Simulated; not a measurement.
# O3PdSr2, a composed functional: a self-consistent calculation at fixed positions

Program: an electronic-structure code (development build), plane waves with its own PAW datasets. The cell is strained, with displaced atoms. It was generated, and needn't be a real material.

## Input

Lengths are in Å, energies in eV and positions fractional. Keys for the starting density, mixing and convergence are left out.

```yaml
crystal:
  lattice:
    - [-0.0584, 3.569252, 0.026317]
    - [4.003563, -0.06576, -0.140057]
    - [2.198342, 1.703979, -6.636662]
  atoms:
    - { symbol: O, position: [0.009476, 0.541596, 0.994575] }
    - { symbol: Pd, position: [0.924416, 0.014177, 0.994238], spin: 1.0 }
    - { symbol: O, position: [0.148701, 0.16769, 0.659338] }
    - { symbol: O, position: [0.864336, 0.74891, 0.340268] }
    - { symbol: Sr, position: [0.374077, 0.38245, 0.287014] }
    - { symbol: Sr, position: [0.675411, 0.65506, 0.705449] }
kpoints:
  mp_grid: { grid: [3, 3, 2], shift: [0, 0, 0] }
magnetization:
  spin_polarized: true
scf:
  occupations: { method: fermi_dirac, width: 0.0391 }
hamiltonian:
  pseudopotentials: { kind: paw }
  xc: { preset: r2scan0, exx: 0.328 }
basis:
  ecutwfc: 500
```

## Result

The hybrid ran on the mesh above. Its free energy and density were then corrected to a 5×5×3 mesh, by adding the change that an r2SCAN run showed between the two meshes.

- Free energy: -15802.6049 eV per cell, -2633.7675 eV per atom (its zero depends on the PAW datasets)
- Valence electrons: 56
- k-points at the start of the run: 10
- Spin: collinear, with every site's spin moment under 0.01 μB

Electrons near each atom are the smooth valence density's integral over a sphere (radii in Å: O 0.95, Pd 1.40, Sr 1.40). The spheres may overlap, only waves up to 11 Å⁻¹ are summed, and the values aren't ionic charges.

| Atom | Electrons |
|---|---|
| O 1 | 5.76 |
| Pd 2 | 17.39 |
| O 3 | 5.63 |
| O 4 | 5.64 |
| Sr 5 | 8.13 |
| Sr 6 | 8.09 |

Long-wave Fourier components of the smooth valence density, as the integral over the cell of the density times exp(-iG·r), in electrons:

| h k l | d, Å | Re | Im |
|---|---|---|---|
| 0 0 1 | 6.567 | 11.5 | 0.67 |
| 0 1 1 | 3.897 | 8.70 | 2.96 |
| 0 1 0 | 3.751 | 3.25 | 1.72 |
| 1 0 0 | 3.454 | 16.2 | 6.26 |
| 1 0 1 | 3.432 | 12.2 | 6.83 |
| 0 0 2 | 3.284 | 4.00 | 0.79 |
| 0 1 2 | 3.058 | 7.30 | -2.34 |
| 0 1 -1 | 2.855 | 6.52 | -3.41 |
| 1 0 -1 | 2.783 | 13.2 | 3.17 |
| 1 0 2 | 2.748 | 12.6 | 5.14 |
| 1 -1 0 | 2.704 | 20.3 | 2.22 |
| 1 1 1 | 2.620 | 20.9 | 5.30 |
| 1 -1 -1 | 2.552 | 0.99 | 4.93 |
| 1 1 2 | 2.464 | -0.66 | 4.84 |

This state isn't known to be the ground state.
